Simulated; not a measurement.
# P2Lu6, PBE: a self-consistent calculation at fixed positions

Program: an electronic-structure code (development build), plane waves with its own PAW datasets. The cell is a known structure type with other elements put in, then strained and with its atoms displaced. It was generated, and needn't be a real material.

## Input

Lengths are in Å, energies in eV and positions fractional. Keys for the starting density, mixing and convergence are left out.

```yaml
crystal:
  lattice:
    - [2.643673, 4.365605, 0.010713]
    - [-2.401862, 4.225995, -0.075539]
    - [0.153309, -0.066525, 8.912327]
  atoms:
    - { symbol: P, position: [0.349034, 0.335999, 0.247041] }
    - { symbol: P, position: [0.672102, 0.659732, 0.772147] }
    - { symbol: Lu, position: [0.936757, 0.989209, 0.258564] }
    - { symbol: Lu, position: [0.980275, 0.052808, 0.748746] }
    - { symbol: Lu, position: [0.309065, 0.30827, 0.592816] }
    - { symbol: Lu, position: [0.688189, 0.655813, 0.075064] }
    - { symbol: Lu, position: [0.308904, 0.400778, 0.923068] }
    - { symbol: Lu, position: [0.664924, 0.643673, 0.415952] }
kpoints:
  mp_grid: { grid: [4, 4, 2], shift: [0.5, 0.5, 0.0] }
magnetization:
  spin_polarized: false
scf:
  occupations: { method: fermi_dirac }
  lower_state_search: "off"
hamiltonian:
  pseudopotentials: { kind: paw }
  xc: pbe
basis:
  ecutwfc: 420
```

## Result

- Free energy: -89906.9151 eV per cell, -11238.3644 eV per atom (its zero depends on the PAW datasets)
- Energy extrapolated to zero smearing: -89906.7650 eV per cell
- Valence electrons: 160
- k-points at the start of the run: 16
- Spin: not polarised

Electrons near each atom are the smooth valence density's integral over a sphere (radii in Å: P 1.39, Lu 1.40). The spheres may overlap, only waves up to 11 Å⁻¹ are summed, and the values aren't ionic charges.

| Atom | Electrons |
|---|---|
| P 1 | 4.46 |
| P 2 | 4.52 |
| Lu 3 | 23.02 |
| Lu 4 | 23.01 |
| Lu 5 | 22.97 |
| Lu 6 | 23.03 |
| Lu 7 | 23.01 |
| Lu 8 | 22.96 |

Long-wave Fourier components of the smooth valence density, as its integral over the cell times exp(-iG·r), in electrons:

| h k l | d, Å | Re | Im |
|---|---|---|---|
| 0 0 1 | 8.908 | 1.09 | 1.35 |
| 1 0 0 | 4.455 | 2.97 | 9.21 |
| 0 0 2 | 4.454 | -5.31 | 1.94 |
| 1 1 0 | 4.290 | -3.37 | 2.60 |
| 0 1 0 | 4.241 | -11.3 | -3.34 |
| 1 0 1 | 4.020 | 36.4 | 3.51 |
| 1 0 -1 | 3.949 | -35.5 | -2.39 |
| 1 1 -1 | 3.890 | 17.6 | 6.68 |
| 0 1 -1 | 3.886 | -42.4 | 7.84 |
| 1 1 1 | 3.841 | -11.9 | 6.03 |
| 0 1 1 | 3.775 | 24.4 | 5.33 |
| 1 0 2 | 3.185 | -49.2 | -8.44 |
| 0 1 -2 | 3.131 | -46.1 | 13.9 |
| 1 1 -2 | 3.116 | -46.3 | -18.6 |

This state isn't known to be the ground state.
